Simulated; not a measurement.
# S2N4C2, PBE0: a self-consistent calculation at fixed positions

Program: an electronic-structure code (development build), plane waves with its own PAW datasets. The cell is a known structure type with other elements put in, at an estimated volume. It was generated, and needn't be a real material.

## Input

Lengths are in Å, energies in eV and positions fractional. Keys for the starting density, mixing and convergence are left out.

```yaml
crystal:
  lattice:
    - [1.737282, 3.009058, 0.0]
    - [-1.737282, 3.009058, 0.0]
    - [0.0, 0.0, 10.154846]
  atoms:
    - { symbol: S, position: [0.0, 0.0, 0.5] }
    - { symbol: S, position: [0.0, 0.0, 0.0] }
    - { symbol: "N", position: [0.6667, 0.6666, 0.3805] }
    - { symbol: "N", position: [0.3334, 0.3333, 0.8805] }
    - { symbol: "N", position: [0.6667, 0.6666, 0.1195] }
    - { symbol: "N", position: [0.3333, 0.3333, 0.6195] }
    - { symbol: C, position: [0.6667, 0.6666, 0.25] }
    - { symbol: C, position: [0.3334, 0.3333, 0.75] }
kpoints:
  mp_grid: { grid: [4, 4, 1], shift: [0, 0, 0] }
magnetization:
  spin_polarized: false
scf:
  occupations: { method: fermi_dirac, width: 0.1355 }
hamiltonian:
  pseudopotentials: { kind: paw }
  xc: pbe0
basis:
  ecutwfc: 420
```

## Result

The hybrid ran on the mesh above. Its free energy and density were then corrected to a 6×6×2 mesh, by adding the change that a PBE run showed between the two meshes.

- Free energy: -3828.4536 eV per cell, -478.5567 eV per atom (its zero depends on the PAW datasets)
- Valence electrons: 40
- k-points at the start of the run: 10
- Spin: not polarised

Electrons near each atom are the smooth valence density's integral over a sphere (radii in Å: S 1.32, N 1.02, C 1.06). The spheres may overlap, only waves up to 11 Å⁻¹ are summed, and the values aren't ionic charges.

| Atom | Electrons |
|---|---|
| S 1 | 4.83 |
| S 2 | 4.83 |
| N 3 | 4.95 |
| N 4 | 4.95 |
| N 5 | 4.95 |
| N 6 | 4.95 |
| C 7 | 4.63 |
| C 8 | 4.63 |

Long-wave Fourier components of the smooth valence density, as its integral over the cell times exp(-iG·r), in electrons:

| h k l | d, Å | Re | Im |
|---|---|---|---|
| 0 0 2 | 5.077 | 3.53 | 0.00 |
| 0 1 0 | 3.009 | -3.85 | 0.00 |
| 1 0 0 | 3.009 | -3.83 | 0.00 |
| 1 1 0 | 3.009 | -3.83 | 0.00 |
| 0 1 1 | 2.885 | 11.1 | 0.00 |
| 0 1 -1 | 2.885 | -11.1 | 0.00 |
| 1 0 1 | 2.885 | 11.1 | 0.00 |
| 1 0 -1 | 2.885 | -11.1 | 0.00 |
| 1 1 1 | 2.885 | -11.1 | 0.00 |
| 1 1 -1 | 2.885 | 11.1 | 0.00 |
| 0 1 2 | 2.589 | 5.07 | 0.00 |
| 0 1 -2 | 2.589 | 5.07 | 0.00 |
| 1 0 2 | 2.589 | 5.00 | 0.00 |
| 1 0 -2 | 2.589 | 5.00 | 0.00 |

This state isn't known to be the ground state.
